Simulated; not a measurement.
# CeSi2Os2, r2SCAN: a self-consistent calculation at fixed positions

Program: an electronic-structure code (development build), plane waves with its own PAW datasets. The cell is a known structure type with other elements put in, then strained and with its atoms displaced. It was generated, and needn't be a real material.

## Input

Lengths are in Å, energies in eV and positions fractional. Keys for the starting density, mixing and convergence are left out.

```yaml
crystal:
  lattice:
    - [-0.058173, 4.272338, -0.056651]
    - [4.495862, -0.058173, -0.007478]
    - [2.22759, 2.173334, -5.069326]
  atoms:
    - { symbol: Ce, position: [0.981868, 0.037158, 0.994267] }
    - { symbol: Si, position: [0.359421, 0.381616, 0.250953] }
    - { symbol: Si, position: [0.652181, 0.61562, 0.743552] }
    - { symbol: Os, position: [0.753743, 0.273629, 0.52852] }
    - { symbol: Os, position: [0.259095, 0.756589, 0.474514] }
kpoints:
  mp_grid: { grid: [5, 5, 4], shift: [0.5, 0.0, 0.5] }
magnetization:
  spin_polarized: false
scf:
  occupations: { method: fermi_dirac }
  lower_state_search: standard
hamiltonian:
  pseudopotentials: { kind: paw }
  xc: r2scan
basis:
  ecutwfc: 500
```

## Result

- Free energy: -30665.4825 eV per cell, -6133.0965 eV per atom (its zero depends on the PAW datasets)
- Energy extrapolated to zero smearing: -30665.3872 eV per cell
- Valence electrons: 52
- k-points at the start of the run: 50
- Spin: not polarised

Electrons near each atom are the smooth valence density's integral over a sphere (radii in Å: Ce 1.40, Si 1.40, Os 1.40). The spheres may overlap, only waves up to 11 Å⁻¹ are summed, and the values aren't ionic charges.

| Atom | Electrons |
|---|---|
| Ce 1 | 9.22 |
| Si 2 | 3.65 |
| Si 3 | 3.79 |
| Os 4 | 14.91 |
| Os 5 | 14.86 |

Long-wave Fourier components of the smooth valence density, as its integral over the cell times exp(-iG·r), in electrons:

| h k l | d, Å | Re | Im |
|---|---|---|---|
| 0 0 1 | 5.036 | -17.6 | 0.55 |
| 0 1 1 | 4.111 | 9.34 | -1.99 |
| 0 1 0 | 4.098 | 2.44 | -1.52 |
| 1 0 1 | 3.969 | -0.02 | 1.24 |
| 1 0 0 | 3.894 | 3.79 | 0.86 |
| 1 -1 0 | 3.138 | -12.1 | 0.50 |
| 1 1 1 | 3.055 | -11.1 | 2.26 |
| 0 1 2 | 2.695 | -1.41 | 0.19 |
| 0 1 -1 | 2.685 | 2.65 | -0.81 |
| 1 -1 1 | 2.683 | 19.5 | 2.08 |
| 1 0 2 | 2.674 | 9.53 | 0.36 |
| 1 -1 -1 | 2.643 | 18.2 | 2.10 |
| 1 1 2 | 2.638 | 17.8 | -2.43 |
| 1 0 -1 | 2.606 | 7.26 | 0.11 |

This state isn't known to be the ground state.
